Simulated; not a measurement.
# Pb2B4O8, a composed functional: a self-consistent calculation at fixed positions

Program: an electronic-structure code (development build), plane waves with its own PAW datasets. The cell is a known structure type with other elements put in, at an estimated volume. It was generated, and needn't be a real material.

## Input

Lengths are in Å, energies in eV and positions fractional. Keys for the starting density, mixing and convergence are left out.

```yaml
crystal:
  lattice:
    - [-7.760784, 0.0, 0.0]
    - [0.0, 0.0, 4.724349]
    - [0.0, 4.264585, 2.362175]
  atoms:
    - { symbol: Pb, position: [0.75, 0.9697, 0.0564] }
    - { symbol: Pb, position: [0.25, 0.0261, 0.9436] }
    - { symbol: B, position: [0.9476, 0.2871, 0.3452] }
    - { symbol: B, position: [0.0524, 0.6323, 0.6548] }
    - { symbol: B, position: [0.5524, 0.2871, 0.3452] }
    - { symbol: B, position: [0.4476, 0.6323, 0.6548] }
    - { symbol: O, position: [0.9405, 0.631, 0.3652] }
    - { symbol: O, position: [0.0595, 0.9962, 0.6348] }
    - { symbol: O, position: [0.5595, 0.631, 0.3652] }
    - { symbol: O, position: [0.4405, 0.9962, 0.6348] }
    - { symbol: O, position: [0.0, 0.3257, 0.0] }
    - { symbol: O, position: [0.5, 0.3257, 0.0] }
    - { symbol: O, position: [0.75, 0.1309, 0.3812] }
    - { symbol: O, position: [0.25, 0.5121, 0.6188] }
kpoints:
  mp_grid: { grid: [3, 4, 4], shift: [0.0, 0.0, 0.0] }
magnetization:
  spin_polarized: false
scf:
  occupations: { method: gaussian, width: 0.0213 }
  lower_state_search: "off"
hamiltonian:
  pseudopotentials: { kind: paw }
  xc:
    exchange: { pbe: { weight: 1.0, kappa: 0.909, mu: 0.1551 } }
    correlation: lyp
basis:
  ecutwfc: 420
```

## Result

- Free energy: -28683.5662 eV per cell, -2048.8262 eV per atom (its zero depends on the PAW datasets)
- Energy extrapolated to zero smearing: -28683.5662 eV per cell
- Valence electrons: 88
- k-points at the start of the run: 14
- Spin: not polarised

Electrons near each atom are the smooth valence density's integral over a sphere (radii in Å: Pb 1.40, B 1.15, O 0.95). The spheres may overlap, only waves up to 11 Å⁻¹ are summed, and the values aren't ionic charges.

| Atom | Electrons |
|---|---|
| Pb 1 | 12.25 |
| Pb 2 | 12.25 |
| B 3 | 3.15 |
| B 4 | 3.15 |
| B 5 | 3.15 |
| B 6 | 3.15 |
| O 7 | 5.74 |
| O 8 | 5.74 |
| O 9 | 5.74 |
| O 10 | 5.74 |
| O 11 | 5.73 |
| O 12 | 5.73 |
| O 13 | 5.79 |
| O 14 | 5.79 |

Long-wave Fourier components of the smooth valence density, as its integral over the cell times exp(-iG·r), in electrons:

| h k l | d, Å | Re | Im |
|---|---|---|---|
| 0 0 1 | 4.265 | 3.67 | 0.00 |
| 0 1 0 | 4.133 | 13.0 | -5.22 |
| 0 1 1 | 4.133 | 13.0 | -5.22 |
| 2 0 0 | 3.880 | 1.06 | 0.00 |
| 1 0 1 | 3.737 | 19.8 | 0.00 |
| 1 0 -1 | 3.737 | -19.8 | 0.00 |
| 1 1 1 | 3.648 | -0.05 | -2.63 |
| 1 -1 -1 | 3.648 | 0.05 | -2.63 |
| 1 1 0 | 3.648 | 0.05 | 2.63 |
| 1 -1 0 | 3.648 | -0.05 | 2.63 |
| 2 0 1 | 2.870 | -8.45 | 0.00 |
| 2 0 -1 | 2.870 | -8.45 | 0.00 |
| 2 1 0 | 2.829 | -15.9 | -0.61 |
| 2 1 1 | 2.829 | -15.9 | -0.61 |

This state isn't known to be the ground state.
